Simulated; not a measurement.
# H6FeMg2SBeO4, PBE: a self-consistent calculation at fixed positions

Program: an electronic-structure code (development build), plane waves with its own PAW datasets. The cell is a stack of two films. It was generated, and needn't be a real material.

## Input

Lengths are in Å, energies in eV and positions fractional. Keys for the starting density, mixing and convergence are left out.

```yaml
crystal:
  lattice:
    - [4.533194, 0.005797, -0.028527]
    - [-0.005797, -4.721726, 0.010262]
    - [-0.047602, -0.017125, 7.802492]
  atoms:
    - { symbol: H, position: [0.365956, 0.356724, 0.327996] }
    - { symbol: H, position: [0.35108, 0.889335, 0.339231] }
    - { symbol: H, position: [0.901084, 0.912102, 0.311998] }
    - { symbol: H, position: [0.902788, 0.348188, 0.30968] }
    - { symbol: H, position: [0.605341, 0.653821, 0.10408] }
    - { symbol: H, position: [0.130713, 0.151305, 0.110708] }
    - { symbol: Fe, position: [0.117487, 0.108786, 0.344659] }
    - { symbol: Mg, position: [0.130559, 0.62205, 0.109809] }
    - { symbol: Mg, position: [0.665543, 0.10557, 0.081084] }
    - { symbol: S, position: [0.575322, 0.629539, 0.765175] }
    - { symbol: Be, position: [0.562589, 0.139263, 0.536936] }
    - { symbol: O, position: [0.375112, 0.886504, 0.647658] }
    - { symbol: O, position: [0.740238, 0.79303, 0.902673] }
    - { symbol: O, position: [0.659166, 0.405947, 0.671281] }
    - { symbol: O, position: [0.318402, 0.550911, 0.877552] }
kpoints:
  mp_grid: { grid: [4, 4, 3], shift: [0.5, 0.0, 0.0] }
magnetization:
  spin_polarized: false
scf:
  occupations: { method: fermi_dirac }
  lower_state_search: "off"
hamiltonian:
  pseudopotentials: { kind: paw }
  xc: pbe
basis:
  ecutwfc: 420
```

## Result

- Free energy: -11681.4408 eV per cell, -778.7627 eV per atom (its zero depends on the PAW datasets)
- Energy extrapolated to zero smearing: -11681.3595 eV per cell
- Valence electrons: 74
- k-points at the start of the run: 24
- Spin: not polarised

Electrons near each atom are the smooth valence density's integral over a sphere (radii in Å: H 0.66, Fe 1.40, Mg 1.40, S 1.32, Be 1.31, O 0.95). The spheres may overlap, only waves up to 11 Å⁻¹ are summed, and the values aren't ionic charges.

| Atom | Electrons |
|---|---|
| H 1 | 0.64 |
| H 2 | 0.71 |
| H 3 | 0.79 |
| H 4 | 0.70 |
| H 5 | 0.62 |
| H 6 | 0.63 |
| Fe 7 | 16.51 |
| Mg 8 | 8.91 |
| Mg 9 | 8.83 |
| S 10 | 9.59 |
| Be 11 | 2.38 |
| O 12 | 5.65 |
| O 13 | 5.90 |
| O 14 | 6.14 |
| O 15 | 5.94 |

Long-wave Fourier components of the smooth valence density, as its integral over the cell times exp(-iG·r), in electrons:

| h k l | d, Å | Re | Im |
|---|---|---|---|
| 0 0 1 | 7.802 | 7.99 | -5.28 |
| 0 1 0 | 4.722 | 5.55 | 1.15 |
| 1 0 0 | 4.533 | -1.67 | -5.51 |
| 0 1 1 | 4.047 | -20.9 | -3.32 |
| 0 1 -1 | 4.032 | 4.29 | 23.7 |
| 1 0 -1 | 3.941 | 7.14 | 27.1 |
| 0 0 2 | 3.901 | -6.04 | -0.12 |
| 1 0 1 | 3.898 | -12.5 | -12.3 |
| 1 -1 0 | 3.274 | 1.54 | 4.77 |
| 1 1 0 | 3.266 | 5.93 | -2.90 |
| 1 -1 -1 | 3.032 | -9.87 | 11.8 |
| 1 1 -1 | 3.019 | -4.99 | 21.3 |
| 0 1 2 | 3.014 | 4.28 | 7.01 |
| 1 1 1 | 3.006 | -1.12 | 24.2 |

This state isn't known to be the ground state.
